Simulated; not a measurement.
# HfSi2, HSE06: a self-consistent calculation at fixed positions

Program: an electronic-structure code (development build), plane waves with its own PAW datasets. The cell is a known structure type with other elements put in, at an estimated volume. It was generated, and needn't be a real material.

## Input

Lengths are in Å, energies in eV and positions fractional. Keys for the starting density, mixing and convergence are left out.

```yaml
crystal:
  lattice:
    - [-2.278515, 2.459129, 0.0]
    - [2.278515, 0.0, 4.671265]
    - [2.278515, 2.459129, 0.0]
  atoms:
    - { symbol: Hf, position: [0.0, 0.0, 0.0] }
    - { symbol: Si, position: [0.322, 0.644, 0.678] }
    - { symbol: Si, position: [0.678, 0.356, 0.322] }
kpoints:
  mp_grid: { grid: [4, 2, 4], shift: [0, 0, 0] }
magnetization:
  spin_polarized: false
scf:
  occupations: { method: fermi_dirac }
hamiltonian:
  pseudopotentials: { kind: paw }
  xc: hse06
basis:
  ecutwfc: 420
```

## Result

The hybrid ran on the mesh above. Its free energy and density were then corrected to a 6×4×6 mesh, by adding the change that a PBE run showed between the two meshes.

- Free energy: -16994.9043 eV per cell, -5664.9681 eV per atom (its zero depends on the PAW datasets)
- Valence electrons: 34
- k-points at the start of the run: 14
- Spin: not polarised

Electrons near each atom are the smooth valence density's integral over a sphere (radii in Å: Hf 1.40, Si 1.40). The spheres may overlap, only waves up to 11 Å⁻¹ are summed, and the values aren't ionic charges.

| Atom | Electrons |
|---|---|
| Hf 1 | 23.94 |
| Si 2 | 3.30 |
| Si 3 | 3.30 |

Long-wave Fourier components of the smooth valence density, as its integral over the cell times exp(-iG·r), in electrons:

| h k l | d, Å | Re | Im |
|---|---|---|---|
| 0 1 0 | 4.671 | 18.6 | 0.00 |
| 0 0 1 | 3.147 | 16.8 | 0.00 |
| 0 1 1 | 3.147 | 16.8 | 0.00 |
| 1 0 0 | 3.147 | 16.8 | 0.00 |
| 1 -1 0 | 3.147 | 16.8 | 0.00 |
| 1 0 1 | 2.459 | 15.8 | 0.00 |
| 0 2 0 | 2.336 | 14.0 | 0.00 |
| 0 1 -1 | 2.279 | 14.4 | 0.00 |
| 0 2 1 | 2.279 | 14.4 | 0.00 |
| 1 1 0 | 2.279 | 14.4 | 0.00 |
| 1 -2 0 | 2.279 | 14.4 | 0.00 |
| 1 -1 -1 | 2.279 | 14.3 | 0.00 |
| 1 1 1 | 2.176 | 13.0 | 0.00 |
| 1 -1 1 | 2.176 | 13.0 | 0.00 |

This state isn't known to be the ground state.
